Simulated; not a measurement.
# H8Pd2Na4, PBE: a self-consistent calculation at fixed positions

Program: an electronic-structure code (development build), plane waves with its own PAW datasets. The cell is a slab in vacuum. It was generated, and needn't be a real material.

## Input

Lengths are in Å, energies in eV and positions fractional. Keys for the starting density, mixing and convergence are left out.

```yaml
crystal:
  lattice:
    - [4.880346, 0.0, 0.0]
    - [2.186174, 4.504122, 0.0]
    - [0.0, 0.0, 16.918183]
  atoms:
    - { symbol: H, position: [0.542896, 0.921191, 0.176557] }
    - { symbol: H, position: [0.172515, 0.540043, 0.430035] }
    - { symbol: H, position: [0.961917, 0.495713, 0.17495] }
    - { symbol: H, position: [0.621836, 0.096785, 0.427616] }
    - { symbol: H, position: [0.117736, 0.685919, 0.076277] }
    - { symbol: H, position: [0.744359, 0.27679, 0.319779] }
    - { symbol: H, position: [0.678528, 0.131841, 0.07208] }
    - { symbol: H, position: [0.353258, 0.717998, 0.320106] }
    - { symbol: Pd, position: [0.840092, 0.769487, 0.128523] }
    - { symbol: Pd, position: [0.470409, 0.380649, 0.377835] }
    - { symbol: Na, position: [0.158239, 0.171551, 0.063236] }
    - { symbol: Na, position: [0.802446, 0.729453, 0.320329] }
    - { symbol: Na, position: [0.479193, 0.451977, 0.186104] }
    - { symbol: Na, position: [0.129698, 0.062712, 0.432261] }
kpoints:
  mp_grid: { grid: [4, 4, 1], shift: [0.0, 0.5, 0.0] }
magnetization:
  spin_polarized: false
scf:
  occupations: { method: gaussian, width: 0.0146 }
  lower_state_search: "off"
hamiltonian:
  pseudopotentials: { kind: paw }
  xc: pbe
basis:
  ecutwfc: 420
```

## Result

- Free energy: -20020.2939 eV per cell, -1430.0210 eV per atom (its zero depends on the PAW datasets)
- Energy extrapolated to zero smearing: -20020.2939 eV per cell
- Valence electrons: 80
- k-points at the start of the run: 8
- Spin: not polarised

Electrons near each atom are the smooth valence density's integral over a sphere (radii in Å: H 0.66, Pd 1.40, Na 1.40). The spheres may overlap, only waves up to 11 Å⁻¹ are summed, and the values aren't ionic charges.

| Atom | Electrons |
|---|---|
| H 1 | 0.74 |
| H 2 | 0.71 |
| H 3 | 0.80 |
| H 4 | 0.74 |
| H 5 | 0.76 |
| H 6 | 0.73 |
| H 7 | 0.61 |
| H 8 | 0.63 |
| Pd 9 | 17.92 |
| Pd 10 | 17.82 |
| Na 11 | 8.22 |
| Na 12 | 8.27 |
| Na 13 | 8.27 |
| Na 14 | 8.24 |

Long-wave Fourier components of the smooth valence density, as its integral over the cell times exp(-iG·r), in electrons:

| h k l | d, Å | Re | Im |
|---|---|---|---|
| 0 0 1 | 16.918 | -0.69 | -53.8 |
| 0 0 2 | 8.459 | 0.07 | 0.64 |
| 0 0 3 | 5.639 | -0.55 | -35.5 |
| 0 1 0 | 4.504 | -7.02 | 0.59 |
| 1 0 0 | 4.391 | -2.86 | 4.67 |
| 0 1 1 | 4.353 | 8.69 | 19.8 |
| 0 1 -1 | 4.353 | -0.92 | 0.50 |
| 1 0 1 | 4.250 | 19.6 | 12.2 |
| 1 0 -1 | 4.250 | 3.04 | 0.91 |
| 0 0 4 | 4.229 | -33.2 | 2.34 |
| 1 1 0 | 4.188 | -3.82 | 14.3 |
| 1 1 1 | 4.066 | -0.18 | 1.50 |
| 1 1 -1 | 4.066 | -27.7 | -3.74 |
| 0 1 2 | 3.976 | 26.3 | -16.1 |

This state isn't known to be the ground state.
